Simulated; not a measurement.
# K2ZnMoO6, a composed functional: a self-consistent calculation at fixed positions

Program: an electronic-structure code (development build), plane waves with its own PAW datasets. The cell is a known structure type with other elements put in, at an estimated volume. It was generated, and needn't be a real material.

## Input

Lengths are in Å, energies in eV and positions fractional. Keys for the starting density, mixing and convergence are left out.

```yaml
crystal:
  lattice:
    - [0.0, 5.753128, 0.0]
    - [5.753128, 0.0, 0.0]
    - [2.876564, 2.876564, -4.112069]
  atoms:
    - { symbol: K, position: [0.75, 0.25, 0.5] }
    - { symbol: K, position: [0.25, 0.75, 0.5] }
    - { symbol: Zn, position: [0.0, 0.0, 0.0] }
    - { symbol: Mo, position: [0.5, 0.5, 0.0] }
    - { symbol: O, position: [0.26114, 0.26114, 0.47772] }
    - { symbol: O, position: [0.73886, 0.73886, 0.52228] }
    - { symbol: O, position: [0.29333, 0.22558, 0.0] }
    - { symbol: O, position: [0.22558, 0.70667, 0.0] }
    - { symbol: O, position: [0.70667, 0.77442, 0.0] }
    - { symbol: O, position: [0.77442, 0.29333, 0.0] }
kpoints:
  mp_grid: { grid: [4, 4, 5], shift: [0.0, 0.0, 0.0] }
magnetization:
  spin_polarized: false
scf:
  occupations: { method: tetrahedron }
  lower_state_search: "off"
hamiltonian:
  pseudopotentials: { kind: paw }
  xc:
    exchange: { pbe: { weight: 1.0, kappa: 1.057, mu: 0.1666 } }
    correlation: pbe
basis:
  ecutwfc: 420
```

## Result

- Free energy: -14651.7558 eV per cell, -1465.1756 eV per atom (its zero depends on the PAW datasets)
- Valence electrons: 80
- k-points at the start of the run: 42
- Spin: not polarised

Electrons near each atom are the smooth valence density's integral over a sphere (radii in Å: K 1.40, Zn 1.40, Mo 1.40, O 0.95). The spheres may overlap, only waves up to 11 Å⁻¹ are summed, and the values aren't ionic charges.

| Atom | Electrons |
|---|---|
| K 1 | 7.90 |
| K 2 | 7.90 |
| Zn 3 | 11.32 |
| Mo 4 | 13.24 |
| O 5 | 5.56 |
| O 6 | 5.56 |
| O 7 | 5.56 |
| O 8 | 5.56 |
| O 9 | 5.56 |
| O 10 | 5.56 |

Long-wave Fourier components of the smooth valence density, as its integral over the cell times exp(-iG·r), in electrons:

| h k l | d, Å | Re | Im |
|---|---|---|---|
| 0 1 0 | 4.714 | -2.39 | 0.00 |
| 0 1 1 | 4.714 | -2.39 | 0.00 |
| 1 0 0 | 4.714 | -2.39 | 0.00 |
| 1 0 1 | 4.714 | -2.39 | 0.00 |
| 0 0 1 | 4.112 | 16.9 | 0.00 |
| 1 1 1 | 4.068 | 15.8 | 0.00 |
| 1 -1 0 | 4.068 | 15.8 | 0.00 |
| 1 1 0 | 2.892 | 15.8 | 0.00 |
| 1 1 2 | 2.892 | 15.8 | 0.00 |
| 1 -1 1 | 2.892 | 15.8 | 0.00 |
| 1 -1 -1 | 2.892 | 15.8 | 0.00 |
| 0 2 1 | 2.877 | 18.0 | 0.00 |
| 2 0 1 | 2.877 | 18.0 | 0.00 |
| 0 1 2 | 2.475 | 2.25 | 0.00 |

This state isn't known to be the ground state.
